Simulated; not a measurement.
# CsFe2Sb2, PBE: a self-consistent calculation at fixed positions

Program: an electronic-structure code (development build), plane waves with its own PAW datasets. The cell is strained, with displaced atoms. It was generated, and needn't be a real material.

## Input

Lengths are in Å, energies in eV and positions fractional. Keys for the starting density, mixing and convergence are left out.

```yaml
crystal:
  lattice:
    - [0.037317, 4.115811, -0.004826]
    - [4.180799, 0.037317, -0.046646]
    - [2.194011, 2.085353, -7.566574]
  atoms:
    - { symbol: Cs, position: [0.991353, 0.023181, 0.988435] }
    - { symbol: Fe, position: [0.742086, 0.278347, 0.49293] }
    - { symbol: Fe, position: [0.229414, 0.736065, 0.517822] }
    - { symbol: Sb, position: [0.353112, 0.344384, 0.270594] }
    - { symbol: Sb, position: [0.646215, 0.644147, 0.739212] }
kpoints:
  mp_grid: { grid: [5, 5, 3], shift: [0.0, 0.0, 0.0] }
magnetization:
  spin_polarized: false
scf:
  occupations: { method: fermi_dirac }
  lower_state_search: "off"
hamiltonian:
  pseudopotentials: { kind: paw }
  xc: pbe
basis:
  ecutwfc: 420
```

## Result

- Free energy: -27598.9979 eV per cell, -5519.7996 eV per atom (its zero depends on the PAW datasets)
- Energy extrapolated to zero smearing: -27598.8637 eV per cell
- Valence electrons: 71
- k-points at the start of the run: 38
- Spin: not polarised

Electrons near each atom are the smooth valence density's integral over a sphere (radii in Å: Cs 1.40, Fe 1.40, Sb 1.40). The spheres may overlap, only waves up to 11 Å⁻¹ are summed, and the values aren't ionic charges.

| Atom | Electrons |
|---|---|
| Cs 1 | 6.74 |
| Fe 2 | 15.35 |
| Fe 3 | 15.37 |
| Sb 4 | 13.13 |
| Sb 5 | 13.18 |

Long-wave Fourier components of the smooth valence density, as its integral over the cell times exp(-iG·r), in electrons:

| h k l | d, Å | Re | Im |
|---|---|---|---|
| 0 0 1 | 7.539 | -25.4 | 1.63 |
| 0 1 1 | 4.051 | -10.2 | -0.55 |
| 0 1 0 | 4.005 | -11.6 | -0.97 |
| 1 0 1 | 3.972 | -10.2 | 1.09 |
| 1 0 0 | 3.968 | -7.40 | 0.32 |
| 0 0 2 | 3.770 | 8.86 | 0.18 |
| 0 1 2 | 3.250 | 17.9 | -0.42 |
| 1 0 2 | 3.187 | 14.4 | -0.25 |
| 1 0 -1 | 3.181 | 16.3 | 0.12 |
| 0 1 -1 | 3.179 | 24.1 | 0.31 |
| 1 1 1 | 2.959 | -2.35 | -0.17 |
| 1 -1 0 | 2.906 | -2.03 | -3.05 |
| 1 1 2 | 2.771 | 25.8 | -0.41 |
| 1 1 0 | 2.738 | 19.0 | 0.55 |

This state isn't known to be the ground state.
